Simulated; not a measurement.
# O6Ti2Fe2C, r2SCAN: a self-consistent calculation at fixed positions

Program: an electronic-structure code (development build), plane waves with its own PAW datasets. The cell is a crystal's, with a point defect. It was generated, and needn't be a real material.

## Input

Lengths are in Å, energies in eV and positions fractional. Keys for the starting density, mixing and convergence are left out.

```yaml
crystal:
  lattice:
    - [2.280812, -1.874737, -4.270884]
    - [-0.224469, 2.972763, -4.289338]
    - [3.376674, 1.729351, 4.467537]
  atoms:
    - { symbol: O, position: [0.551692, 0.977111, 0.752882] }
    - { symbol: O, position: [0.227622, 0.56092, 0.746521] }
    - { symbol: O, position: [0.949375, 0.239137, 0.750998] }
    - { symbol: O, position: [0.429568, 0.034044, 0.227017] }
    - { symbol: O, position: [0.762139, 0.440575, 0.258231] }
    - { symbol: O, position: [0.022981, 0.755734, 0.254086] }
    - { symbol: Ti, position: [0.171163, 0.136263, 0.450408] }
    - { symbol: Ti, position: [0.857867, 0.857617, 0.57552] }
    - { symbol: Fe, position: [0.336977, 0.373819, 0.064631] }
    - { symbol: Fe, position: [0.665196, 0.619534, 0.927098] }
    - { symbol: C, position: [0.494875, 0.400727, 0.516073] }
kpoints:
  mp_grid: { grid: [4, 4, 4], shift: [0.5, 0.0, 0.5] }
magnetization:
  spin_polarized: false
scf:
  occupations: { method: fermi_dirac }
  lower_state_search: "off"
hamiltonian:
  pseudopotentials: { kind: paw }
  xc: r2scan
basis:
  ecutwfc: 500
```

## Result

- Free energy: -17640.7775 eV per cell, -1603.7070 eV per atom (its zero depends on the PAW datasets)
- Energy extrapolated to zero smearing: -17640.6550 eV per cell
- Valence electrons: 96
- k-points at the start of the run: 32
- Spin: not polarised

Electrons near each atom are the smooth valence density's integral over a sphere (radii in Å: O 0.95, Ti 1.40, Fe 1.40, C 1.06). The spheres may overlap, only waves up to 11 Å⁻¹ are summed, and the values aren't ionic charges.

| Atom | Electrons |
|---|---|
| O 1 | 5.66 |
| O 2 | 5.68 |
| O 3 | 5.73 |
| O 4 | 5.61 |
| O 5 | 5.64 |
| O 6 | 5.69 |
| Ti 7 | 11.14 |
| Ti 8 | 11.27 |
| Fe 9 | 15.53 |
| Fe 10 | 15.76 |
| C 11 | 3.35 |

Long-wave Fourier components of the smooth valence density, as its integral over the cell times exp(-iG·r), in electrons:

| h k l | d, Å | Re | Im |
|---|---|---|---|
| 0 0 1 | 4.834 | 4.81 | 2.39 |
| 0 1 0 | 4.384 | -8.93 | -2.21 |
| 1 0 0 | 4.364 | -5.18 | -0.51 |
| 1 1 -1 | 4.321 | -5.96 | -2.46 |
| 0 1 -1 | 3.992 | -15.7 | 0.73 |
| 1 0 -1 | 3.970 | -8.13 | 0.37 |
| 1 1 0 | 3.659 | -12.5 | 1.94 |
| 1 1 -2 | 2.911 | -27.3 | -0.19 |
| 0 1 1 | 2.807 | -25.9 | 0.85 |
| 1 0 1 | 2.804 | -24.5 | 0.97 |
| 1 -1 0 | 2.728 | 23.1 | -4.04 |
| 1 2 -1 | 2.602 | 24.5 | 1.70 |
| 2 1 -1 | 2.587 | 22.1 | -1.80 |
| 0 1 -2 | 2.507 | -1.31 | -0.10 |

This state isn't known to be the ground state.
